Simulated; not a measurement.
# La2Mg4, a composed functional: a self-consistent calculation at fixed positions

Program: an electronic-structure code (development build), plane waves with its own PAW datasets. The cell is strained, with displaced atoms. It was generated, and needn't be a real material.

## Input

Lengths are in Å, energies in eV and positions fractional. Keys for the starting density, mixing and convergence are left out.

```yaml
crystal:
  lattice:
    - [0.044951, 4.449745, 4.460186]
    - [4.574141, 0.049314, 4.455823]
    - [4.509252, 4.380492, 0.114203]
  atoms:
    - { symbol: La, position: [0.998724, 0.021599, 0.010883] }
    - { symbol: La, position: [0.248361, 0.227937, 0.253006] }
    - { symbol: Mg, position: [0.620248, 0.639258, 0.612319] }
    - { symbol: Mg, position: [0.117773, 0.619559, 0.599008] }
    - { symbol: Mg, position: [0.623951, 0.605133, 0.131585] }
    - { symbol: Mg, position: [0.600798, 0.134777, 0.647078] }
kpoints:
  mp_grid: { grid: [2, 2, 2], shift: [0, 0, 0] }
magnetization:
  spin_polarized: false
scf:
  occupations: { method: fermi_dirac, width: 0.0191 }
hamiltonian:
  pseudopotentials: { kind: paw }
  xc:
    exchange: hjs_pbesol
    correlation: pbesol
    exx: { coeff: 0.266, omega: 0.28 }
basis:
  ecutwfc: 420
```

## Result

The hybrid ran on the mesh above. Its free energy and density were then corrected to a 4×4×4 mesh, by adding the change that a PBEsol run showed between the two meshes.

- Free energy: -20047.2593 eV per cell, -3341.2099 eV per atom (its zero depends on the PAW datasets)
- Valence electrons: 62
- k-points at the start of the run: 8
- Spin: not polarised

Electrons near each atom are the smooth valence density's integral over a sphere (radii in Å: La 1.40, Mg 1.40). The spheres may overlap, only waves up to 11 Å⁻¹ are summed, and the values aren't ionic charges.

| Atom | Electrons |
|---|---|
| La 1 | 8.12 |
| La 2 | 8.11 |
| Mg 3 | 8.89 |
| Mg 4 | 8.91 |
| Mg 5 | 8.90 |
| Mg 6 | 8.90 |

Long-wave Fourier components of the smooth valence density, as its integral over the cell times exp(-iG·r), in electrons:

| h k l | d, Å | Re | Im |
|---|---|---|---|
| 1 1 1 | 5.202 | -4.09 | -7.75 |
| 1 0 0 | 5.134 | -5.55 | 3.94 |
| 0 1 0 | 5.123 | -4.61 | 3.02 |
| 0 0 1 | 5.026 | -5.76 | 3.32 |
| 0 1 1 | 4.518 | 2.45 | -2.20 |
| 1 1 0 | 4.399 | -0.82 | -1.81 |
| 1 0 1 | 4.389 | -0.43 | -0.48 |
| 1 2 1 | 3.191 | 7.75 | 4.59 |
| 1 -1 0 | 3.156 | 8.33 | -1.55 |
| 2 1 1 | 3.150 | 8.49 | -1.16 |
| 1 1 2 | 3.140 | 7.51 | -0.20 |
| 1 0 -1 | 3.114 | 7.93 | 2.65 |
| 0 1 -1 | 3.066 | 7.89 | -3.51 |
| 1 2 2 | 2.732 | 11.4 | -16.6 |

This state isn't known to be the ground state.
